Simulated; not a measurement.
# S2O8Na4, r2SCAN: a self-consistent calculation at fixed positions

Program: an electronic-structure code (development build), plane waves with its own PAW datasets. The cell is a known structure type with other elements put in, at an estimated volume. It was generated, and needn't be a real material.

## Input

Lengths are in Å, energies in eV and positions fractional. Keys for the starting density, mixing and convergence are left out.

```yaml
crystal:
  lattice:
    - [-2.999795, 0.0, 4.998674]
    - [2.999795, 0.0, 4.998674]
    - [2.999795, 6.192395, 0.0]
  atoms:
    - { symbol: S, position: [0.125, 0.125, 0.25] }
    - { symbol: S, position: [0.875, 0.875, 0.75] }
    - { symbol: O, position: [0.3036, 0.1386, 0.1018] }
    - { symbol: O, position: [0.1386, 0.3036, 0.3982] }
    - { symbol: O, position: [0.2596, 0.7982, 0.3982] }
    - { symbol: O, position: [0.7982, 0.2596, 0.1018] }
    - { symbol: O, position: [0.6964, 0.8614, 0.8982] }
    - { symbol: O, position: [0.8614, 0.6964, 0.6018] }
    - { symbol: O, position: [0.7404, 0.2018, 0.6018] }
    - { symbol: O, position: [0.2018, 0.7404, 0.8982] }
    - { symbol: Na, position: [0.441, 0.441, 0.25] }
    - { symbol: Na, position: [0.809, 0.809, 0.25] }
    - { symbol: Na, position: [0.559, 0.559, 0.75] }
    - { symbol: Na, position: [0.191, 0.191, 0.75] }
kpoints:
  mp_grid: { grid: [4, 4, 3], shift: [0.5, 0.5, 0.0] }
magnetization:
  spin_polarized: false
scf:
  occupations: { method: fermi_dirac }
  lower_state_search: "off"
hamiltonian:
  pseudopotentials: { kind: paw }
  xc: r2scan
basis:
  ecutwfc: 500
```

## Result

- Free energy: -12318.2138 eV per cell, -879.8724 eV per atom (its zero depends on the PAW datasets)
- Energy extrapolated to zero smearing: -12318.2138 eV per cell
- Valence electrons: 96
- k-points at the start of the run: 16
- Spin: not polarised

Electrons near each atom are the smooth valence density's integral over a sphere (radii in Å: S 1.32, O 0.95, Na 1.40). The spheres may overlap, only waves up to 11 Å⁻¹ are summed, and the values aren't ionic charges.

| Atom | Electrons |
|---|---|
| S 1 | 7.64 |
| S 2 | 7.64 |
| O 3 | 5.75 |
| O 4 | 5.75 |
| O 5 | 5.75 |
| O 6 | 5.75 |
| O 7 | 5.75 |
| O 8 | 5.75 |
| O 9 | 5.75 |
| O 10 | 5.75 |
| Na 11 | 8.37 |
| Na 12 | 8.37 |
| Na 13 | 8.37 |
| Na 14 | 8.37 |

Long-wave Fourier components of the smooth valence density, as its integral over the cell times exp(-iG·r), in electrons:

| h k l | d, Å | Re | Im |
|---|---|---|---|
| 0 1 0 | 4.751 | 2.70 | 0.00 |
| 0 1 1 | 4.751 | -2.70 | 0.00 |
| 1 0 0 | 4.751 | 2.70 | 0.00 |
| 1 0 -1 | 4.751 | 2.70 | 0.00 |
| 1 1 1 | 3.890 | 4.78 | 0.00 |
| 1 1 -1 | 3.890 | -4.78 | 0.00 |
| 0 1 2 | 3.220 | -10.1 | 0.00 |
| 0 1 -1 | 3.220 | 10.1 | 0.00 |
| 1 0 1 | 3.220 | -10.1 | 0.00 |
| 1 0 -2 | 3.220 | -10.1 | 0.00 |
| 0 0 2 | 3.096 | -21.1 | 0.00 |
| 1 2 0 | 2.836 | -26.2 | 0.00 |
| 1 2 1 | 2.836 | -26.2 | 0.00 |
| 2 1 0 | 2.836 | -26.2 | 0.00 |

This state isn't known to be the ground state.
